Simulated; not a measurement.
# Ba3Zr2S7Se, PBE: a self-consistent calculation at fixed positions

Program: an electronic-structure code (development build), plane waves with its own PAW datasets. The cell is a crystal's, with a point defect. It was generated, and needn't be a real material.

## Input

Lengths are in Å, energies in eV and positions fractional. Keys for the starting density, mixing and convergence are left out.

```yaml
crystal:
  lattice:
    - [-0.072826, 5.142758, -0.029135]
    - [5.099158, -0.072826, -7.7e-05]
    - [2.513362, 2.60929, -13.167987]
  atoms:
    - { symbol: Ba, position: [0.0162, 0.97172, 0.995541] }
    - { symbol: Ba, position: [0.15468, 0.158448, 0.645418] }
    - { symbol: Ba, position: [0.818426, 0.823904, 0.355259] }
    - { symbol: Zr, position: [0.419542, 0.416105, 0.195975] }
    - { symbol: Zr, position: [0.603302, 0.584883, 0.803451] }
    - { symbol: S, position: [0.897124, 0.376144, 0.18772] }
    - { symbol: S, position: [0.395317, 0.882989, 0.194535] }
    - { symbol: S, position: [0.096872, 0.58906, 0.805182] }
    - { symbol: S, position: [0.569288, 0.081995, 0.817414] }
    - { symbol: S, position: [0.327845, 0.284653, 0.399049] }
    - { symbol: S, position: [0.679797, 0.73726, 0.60436] }
    - { symbol: S, position: [0.520121, 0.437979, 0.99421] }
    - { symbol: Se, position: [0.757766, 0.251473, 0.495687] }
kpoints:
  mp_grid: { grid: [4, 4, 2], shift: [0.5, 0.5, 0.0] }
magnetization:
  spin_polarized: false
scf:
  occupations: { method: fermi_dirac }
  lower_state_search: "off"
hamiltonian:
  pseudopotentials: { kind: paw }
  xc: pbe
basis:
  ecutwfc: 420
```

## Result

- Free energy: -38020.3177 eV per cell, -2924.6398 eV per atom (its zero depends on the PAW datasets)
- Energy extrapolated to zero smearing: -38020.2317 eV per cell
- Valence electrons: 112
- k-points at the start of the run: 16
- Spin: not polarised

Electrons near each atom are the smooth valence density's integral over a sphere (radii in Å: Ba 1.40, Zr 1.40, S 1.32, Se 1.40). The spheres may overlap, only waves up to 11 Å⁻¹ are summed, and the values aren't ionic charges.

| Atom | Electrons |
|---|---|
| Ba 1 | 7.27 |
| Ba 2 | 7.34 |
| Ba 3 | 7.36 |
| Zr 4 | 9.98 |
| Zr 5 | 9.98 |
| S 6 | 5.39 |
| S 7 | 5.42 |
| S 8 | 5.40 |
| S 9 | 5.40 |
| S 10 | 5.18 |
| S 11 | 5.20 |
| S 12 | 5.35 |
| Se 13 | 14.91 |

Long-wave Fourier components of the smooth valence density, as its integral over the cell times exp(-iG·r), in electrons:

| h k l | d, Å | Re | Im |
|---|---|---|---|
| 0 0 1 | 13.153 | -5.12 | 0.12 |
| 0 0 2 | 6.576 | -4.17 | 1.72 |
| 1 0 1 | 5.056 | -8.89 | -12.7 |
| 1 0 0 | 5.035 | -10.6 | 14.8 |
| 0 1 1 | 5.005 | -11.2 | 13.3 |
| 0 1 0 | 5.004 | -8.18 | -13.8 |
| 1 0 2 | 4.457 | 2.00 | 11.7 |
| 1 0 -1 | 4.413 | -0.36 | -14.4 |
| 0 1 2 | 4.407 | 4.65 | -14.9 |
| 0 1 -1 | 4.407 | 0.35 | 11.4 |
| 0 0 3 | 4.384 | -18.7 | 0.00 |
| 1 0 3 | 3.698 | 16.2 | -12.9 |
| 1 -1 0 | 3.672 | 11.3 | -2.30 |
| 0 1 3 | 3.662 | 15.2 | 13.9 |

This state isn't known to be the ground state.
